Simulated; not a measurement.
# S6Lu4, r2SCAN: a self-consistent calculation at fixed positions

Program: an electronic-structure code (development build), plane waves with its own PAW datasets. The cell is a slab in vacuum. It was generated, and needn't be a real material.

## Input

Lengths are in Å, energies in eV and positions fractional. Keys for the starting density, mixing and convergence are left out.

```yaml
crystal:
  lattice:
    - [6.739375, 0.0, 0.0]
    - [-3.382171, -6.41126, 0.0]
    - [0.0, 0.0, 21.99880997]
  atoms:
    - { symbol: S, position: [0.609357, 0.71348, 0.41214682] }
    - { symbol: S, position: [0.524824, 0.540853, 0.55950969] }
    - { symbol: S, position: [0.115476, 0.61904, 0.48515616] }
    - { symbol: S, position: [0.534329, 0.183466, 0.43615156] }
    - { symbol: S, position: [0.995934, 0.073502, 0.53383773] }
    - { symbol: S, position: [0.396963, 0.987449, 0.61361546] }
    - { symbol: Lu, position: [0.547117, 0.889959, 0.51259715] }
    - { symbol: Lu, position: [0.284887, 0.364027, 0.46014329] }
    - { symbol: Lu, position: [0.950911, 0.720685, 0.58770621] }
    - { symbol: Lu, position: [0.865618, 0.533011, 0.38638454] }
kpoints:
  mp_grid: { grid: [3, 3, 1], shift: [0.5, 0.5, 0.0] }
magnetization:
  spin_polarized: false
scf:
  occupations: { method: fermi_dirac }
  lower_state_search: "off"
hamiltonian:
  pseudopotentials: { kind: paw }
  xc: r2scan
efield:
  axis: 3
  dipole_correction: true
basis:
  ecutwfc: 500
```

## Result

- Free energy: -64424.0958 eV per cell, -6442.4096 eV per atom (its zero depends on the PAW datasets)
- Energy extrapolated to zero smearing: -64424.0389 eV per cell
- Valence electrons: 136
- k-points at the start of the run: 5
- Spin: not polarised

Electrons near each atom are the smooth valence density's integral over a sphere (radii in Å: S 1.32, Lu 1.40). The spheres may overlap, only waves up to 11 Å⁻¹ are summed, and the values aren't ionic charges.

| Atom | Electrons |
|---|---|
| S 1 | 5.36 |
| S 2 | 5.39 |
| S 3 | 5.44 |
| S 4 | 5.35 |
| S 5 | 5.35 |
| S 6 | 5.20 |
| Lu 7 | 22.82 |
| Lu 8 | 22.84 |
| Lu 9 | 22.67 |
| Lu 10 | 22.71 |

Long-wave Fourier components of the smooth valence density, as the integral over the cell of the density times exp(-iG·r), in electrons:

| h k l | d, Å | Re | Im |
|---|---|---|---|
| 0 0 1 | 21.999 | -121 | -5.97 |
| 0 0 2 | 10.999 | 81.6 | 8.39 |
| 0 0 3 | 7.333 | -35.4 | -6.05 |
| 0 1 0 | 6.411 | -21.1 | 27.1 |
| 0 1 1 | 6.155 | 3.12 | -2.87 |
| 0 1 -1 | 6.155 | 28.5 | -42.2 |
| 1 -1 0 | 5.970 | 0.42 | -12.7 |
| 1 0 0 | 5.961 | -0.03 | 6.71 |
| 1 -1 1 | 5.762 | -1.19 | 7.10 |
| 1 -1 -1 | 5.762 | -3.45 | 2.71 |
| 1 0 1 | 5.753 | 8.99 | -1.44 |
| 1 0 -1 | 5.753 | -1.11 | -3.79 |
| 0 1 2 | 5.539 | 20.7 | -19.7 |
| 0 1 -2 | 5.539 | -25.5 | 41.5 |

This state isn't known to be the ground state.
